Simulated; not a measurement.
# Mo2O4, PBE +U with spin-orbit coupling: a self-consistent calculation at fixed positions

Program: an electronic-structure code (development build), plane waves with its own PAW datasets. The cell is strained, with displaced atoms. It was generated, and needn't be a real material.

## Input

Lengths are in Å, energies in eV and positions fractional. Keys for the starting density, mixing and convergence are left out.

```yaml
crystal:
  lattice:
    - [4.613209, -0.054591, -0.057544]
    - [-0.054591, 4.846383, -0.110008]
    - [-0.033401, -0.063854, 2.756414]
  atoms:
    - { symbol: Mo, position: [0.006684, 0.02555, 0.97185], spin: 2, spin_axis: [-0.01211, -0.02316, 0.99966] }
    - { symbol: Mo, position: [0.484722, 0.519157, 0.4611], spin: -2, spin_axis: [-0.01211, -0.02316, 0.99966] }
    - { symbol: O, position: [0.318738, 0.317489, 0.973587] }
    - { symbol: O, position: [0.211595, 0.806474, 0.498394] }
    - { symbol: O, position: [0.708947, 0.714665, 0.030091] }
    - { symbol: O, position: [0.818458, 0.210014, 0.552602] }
kpoints:
  mp_grid: { grid: [4, 4, 6], shift: [0.0, 0.5, 0.5] }
magnetization:
  noncollinear: true
  spin_orbit: true
scf:
  occupations: { method: fermi_dirac }
hamiltonian:
  pseudopotentials: { kind: paw_fr }
  xc: pbe
  hubbard:
    projectors: all-electron-ortho-atomic
    sites: [{ species: Mo, l: d, u: 2.77, j: 0.75 }]
basis:
  ecutwfc: 420
```

## Result

- Free energy: -12178.4692 eV per cell, -2029.7449 eV per atom (its zero depends on the PAW datasets)
- Energy extrapolated to zero smearing: -12178.4318 eV per cell
- Valence electrons: 52
- k-points at the start of the run: 96
- Spin: spinor wavefunctions
- Total spin moment of the cell: about (0.0, 0.0, 0.0) μB

Electrons near each atom are the smooth valence density's integral over a sphere (radii in Å: Mo 1.40, O 0.95). The spheres may overlap, only waves up to 11 Å⁻¹ are summed, and the values aren't ionic charges. The spin moments are the program's own, under a smooth weight round each atom that overlaps its neighbours', so an atom can show some of a neighbour's spin and they needn't add up to the total.

| Atom | Electrons | Spin moment (x, y, z), μB |
|---|---|---|
| Mo 1 | 13.97 | 0.22, -0.09, 0.78 |
| Mo 2 | 14.08 | -0.19, 0.08, -0.77 |
| O 3 | 6.01 | -0.03, 0.01, -0.12 |
| O 4 | 5.88 | 0.02, -0.01, 0.06 |
| O 5 | 5.86 | -0.02, 0.01, -0.09 |
| O 6 | 5.94 | 0.05, -0.02, 0.16 |

Eigenvalues of the Hubbard occupation matrices (spin and orbital together):

- Mo 1 4d: 0.24 0.33 0.33 0.34 0.37 0.37 0.39 0.47 0.67 0.91
- Mo 2 4d: 0.27 0.31 0.34 0.34 0.36 0.37 0.39 0.53 0.67 0.83

Long-wave Fourier components of the smooth valence density, as the integral over the cell of the density times exp(-iG·r), in electrons:

| h k l | d, Å | Re | Im |
|---|---|---|---|
| 0 1 0 | 4.841 | -0.24 | -0.18 |
| 1 0 0 | 4.611 | -0.05 | -1.45 |
| 1 -1 0 | 3.380 | 18.6 | 3.30 |
| 1 1 0 | 3.300 | 18.5 | -1.88 |
| 0 0 1 | 2.754 | 0.20 | 0.79 |
| 0 1 -1 | 2.443 | 4.12 | -4.23 |
| 0 2 0 | 2.421 | -0.62 | -1.48 |
| 1 0 -1 | 2.391 | 6.49 | -1.95 |
| 0 1 1 | 2.347 | 9.31 | 1.12 |
| 1 0 1 | 2.338 | 6.28 | 3.68 |
| 2 0 0 | 2.306 | 0.06 | 2.66 |
| 1 1 -1 | 2.168 | -11.3 | 0.12 |
| 1 -2 0 | 2.165 | -7.38 | -0.49 |
| 1 -1 1 | 2.149 | 11.4 | -1.72 |

This state isn't known to be the ground state.
